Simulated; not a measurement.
# Te2As4, r2SCAN: a self-consistent calculation at fixed positions

Program: an electronic-structure code (development build), plane waves with its own PAW datasets. The cell is a known structure type with other elements put in, at an estimated volume. It was generated, and needn't be a real material.

## Input

Lengths are in Å, energies in eV and positions fractional. Keys for the starting density, mixing and convergence are left out.

```yaml
crystal:
  lattice:
    - [4.093433, 0.0, 0.0]
    - [0.0, 4.093433, 0.0]
    - [0.0, 0.0, 8.475385]
  atoms:
    - { symbol: Te, position: [0.0, 0.5, 0.281] }
    - { symbol: Te, position: [0.5, 0.0, 0.719] }
    - { symbol: As, position: [0.0, 0.0, 0.0] }
    - { symbol: As, position: [0.5, 0.5, 0.0] }
    - { symbol: As, position: [0.0, 0.5, 0.639] }
    - { symbol: As, position: [0.5, 0.0, 0.361] }
kpoints:
  mp_grid: { grid: [5, 5, 2], shift: [0.5, 0.5, 0.0] }
magnetization:
  spin_polarized: false
scf:
  occupations: { method: fermi_dirac }
  lower_state_search: "off"
hamiltonian:
  pseudopotentials: { kind: paw }
  xc: r2scan
basis:
  ecutwfc: 500
```

## Result

- Free energy: -33444.5288 eV per cell, -5574.0881 eV per atom (its zero depends on the PAW datasets)
- Energy extrapolated to zero smearing: -33444.4459 eV per cell
- Valence electrons: 92
- k-points at the start of the run: 12
- Spin: not polarised

Electrons near each atom are the smooth valence density's integral over a sphere (radii in Å: Te 1.40, As 1.40). The spheres may overlap, only waves up to 11 Å⁻¹ are summed, and the values aren't ionic charges.

| Atom | Electrons |
|---|---|
| Te 1 | 13.94 |
| Te 2 | 13.94 |
| As 3 | 13.79 |
| As 4 | 13.79 |
| As 5 | 13.78 |
| As 6 | 13.78 |

Long-wave Fourier components of the smooth valence density, as its integral over the cell times exp(-iG·r), in electrons:

| h k l | d, Å | Re | Im |
|---|---|---|---|
| 0 0 1 | 8.475 | 4.39 | 0.00 |
| 0 0 2 | 4.238 | -2.10 | 0.00 |
| 0 1 1 | 3.686 | 0.00 | 4.10 |
| 0 1 -1 | 3.686 | 0.00 | -4.10 |
| 1 0 1 | 3.686 | 0.00 | -4.10 |
| 1 0 -1 | 3.686 | 0.00 | 4.10 |
| 0 1 2 | 2.944 | 0.00 | 12.5 |
| 0 1 -2 | 2.944 | 0.00 | -12.5 |
| 1 0 2 | 2.944 | 0.00 | -12.5 |
| 1 0 -2 | 2.944 | 0.00 | 12.5 |
| 1 1 0 | 2.894 | -18.0 | 0.00 |
| 1 -1 0 | 2.894 | -18.0 | 0.00 |
| 0 0 3 | 2.825 | 45.6 | 0.00 |
| 1 1 1 | 2.739 | 34.1 | 0.00 |

This state isn't known to be the ground state.
